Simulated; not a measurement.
# GaBaHSn, PBE: a self-consistent calculation at fixed positions

Program: an electronic-structure code (development build), plane waves with its own PAW datasets. The cell is a crystal's, with a point defect. It was generated, and needn't be a real material.

## Input

Lengths are in Å, energies in eV and positions fractional. Keys for the starting density, mixing and convergence are left out.

```yaml
crystal:
  lattice:
    - [4.479751, 0.088227, 0.01329]
    - [-2.163469, 3.810893, -0.0504]
    - [0.015445, -0.058713, 5.300972]
  atoms:
    - { symbol: Ga, position: [0.024492, 0.069622, 0.008789] }
    - { symbol: Ba, position: [0.655744, 0.297377, 0.506702] }
    - { symbol: H, position: [0.659601, 0.353994, 0.879146] }
    - { symbol: Sn, position: [0.335297, 0.709027, 0.426348] }
kpoints:
  mp_grid: { grid: [5, 5, 4], shift: [0.5, 0.5, 0.0] }
magnetization:
  spin_polarized: false
scf:
  occupations: { method: fermi_dirac }
  lower_state_search: "off"
hamiltonian:
  pseudopotentials: { kind: paw }
  xc: pbe
basis:
  ecutwfc: 420
```

## Result

- Free energy: -15766.2615 eV per cell, -3941.5654 eV per atom (its zero depends on the PAW datasets)
- Energy extrapolated to zero smearing: -15766.2368 eV per cell
- Valence electrons: 38
- k-points at the start of the run: 51
- Spin: not polarised

Electrons near each atom are the smooth valence density's integral over a sphere (radii in Å: Ga 1.40, Ba 1.40, H 0.66, Sn 1.40). The spheres may overlap, only waves up to 11 Å⁻¹ are summed, and the values aren't ionic charges.

| Atom | Electrons |
|---|---|
| Ga 1 | 11.56 |
| Ba 2 | 7.94 |
| H 3 | 0.63 |
| Sn 4 | 12.74 |

Long-wave Fourier components of the smooth valence density, as the integral over the cell of the density times exp(-iG·r), in electrons:

| h k l | d, Å | Re | Im |
|---|---|---|---|
| 0 0 1 | 5.300 | -5.15 | -4.79 |
| 1 0 0 | 3.939 | 1.71 | -5.13 |
| 0 1 0 | 3.852 | 4.76 | -0.21 |
| 1 -1 0 | 3.806 | -0.53 | 5.14 |
| 1 0 -1 | 3.170 | 18.7 | 1.44 |
| 1 0 1 | 3.153 | 10.9 | 3.56 |
| 0 1 -1 | 3.150 | 7.02 | -8.28 |
| 1 -1 1 | 3.116 | 19.6 | 1.41 |
| 0 1 1 | 3.083 | 14.8 | -8.08 |
| 1 -1 -1 | 3.067 | 12.6 | -2.34 |
| 0 0 2 | 2.650 | 15.4 | 5.39 |
| 1 1 0 | 2.267 | 14.3 | -5.53 |
| 2 -1 0 | 2.239 | 15.4 | 2.37 |
| 0 1 -2 | 2.207 | 9.90 | 1.04 |

This state isn't known to be the ground state.
